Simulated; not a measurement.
# Co2Cr2, PBE: a self-consistent calculation at fixed positions

Program: an electronic-structure code (development build), plane waves with its own PAW datasets. The cell is a known structure type with other elements put in, at an estimated volume, with no exact symmetry. It was generated, and needn't be a real material.

## Input

Lengths are in Å, energies in eV and positions fractional. Keys for the starting density, mixing and convergence are left out.

```yaml
crystal:
  lattice:
    - [-0.09462221, 2.75009722, 2.80678128]
    - [2.74573759, -0.00660726, 2.76046908]
    - [2.76480951, 2.76163926, 0.08141634]
  atoms:
    - { symbol: Co, position: [0.013296274, 0.985199485, 0.002062232], spin: 2.0, spin_axis: [-0.64322, -0.66882, 0.37276] }
    - { symbol: Cr, position: [0.25486481, 0.260628646, 0.269357397], spin: 2.0, spin_axis: [-0.47641, 0.18914, 0.85864] }
    - { symbol: Cr, position: [0.5058017, 0.491107007, 0.490215922], spin: 2.0, spin_axis: [0.16681, 0.85796, 0.48588] }
    - { symbol: Co, position: [0.724374687, 0.7440409, 0.764615126], spin: 2.0, spin_axis: [0.64322, 0.66882, -0.37276] }
kpoints:
  mp_grid: { grid: [6, 6, 6], shift: [0.5, 0.0, 0.5] }
magnetization:
  noncollinear: true
  spin_orbit: false
scf:
  occupations: { method: fermi_dirac, width: 0.0719 }
hamiltonian:
  pseudopotentials: { kind: paw }
  xc: pbe
basis:
  ecutwfc: 420
```

## Result

The moments were held by a constraint that the input above leaves out: spin_locking {"lock_directions": true}.

- Free energy: -17006.8691 eV per cell, -4251.7173 eV per atom (its zero depends on the PAW datasets)
- Energy extrapolated to zero smearing: -17006.8117 eV per cell
- Valence electrons: 62
- k-points at the start of the run: 108
- Spin: spinor wavefunctions, with every site's spin moment under 0.01 μB

Electrons near each atom are the smooth valence density's integral over a sphere (radii in Å: Co 1.39, Cr 1.40). The spheres may overlap, only waves up to 11 Å⁻¹ are summed, and the values aren't ionic charges.

| Atom | Electrons |
|---|---|
| Co 1 | 17.34 |
| Cr 2 | 14.12 |
| Cr 3 | 14.09 |
| Co 4 | 17.34 |

Long-wave Fourier components of the smooth valence density, as its integral over the cell times exp(-iG·r), in electrons:

| h k l | d, Å | Re | Im |
|---|---|---|---|
| 1 0 0 | 3.247 | 0.77 | 2.32 |
| 1 1 1 | 3.189 | 6.80 | -4.24 |
| 0 0 1 | 3.177 | 3.24 | 2.47 |
| 0 1 0 | 3.173 | 2.04 | 3.90 |
| 0 1 1 | 2.802 | 0.08 | 4.41 |
| 1 0 1 | 2.759 | 0.07 | -0.42 |
| 1 1 0 | 2.743 | 0.28 | -1.22 |
| 1 -1 0 | 1.978 | 31.6 | -0.85 |
| 1 0 -1 | 1.974 | 31.4 | 1.65 |
| 2 1 1 | 1.965 | 30.9 | 0.37 |
| 1 1 2 | 1.954 | 30.9 | -1.24 |
| 1 2 1 | 1.946 | 30.8 | 1.24 |
| 0 1 -1 | 1.926 | 30.8 | 2.47 |
| 1 -1 -1 | 1.700 | 3.62 | -3.16 |
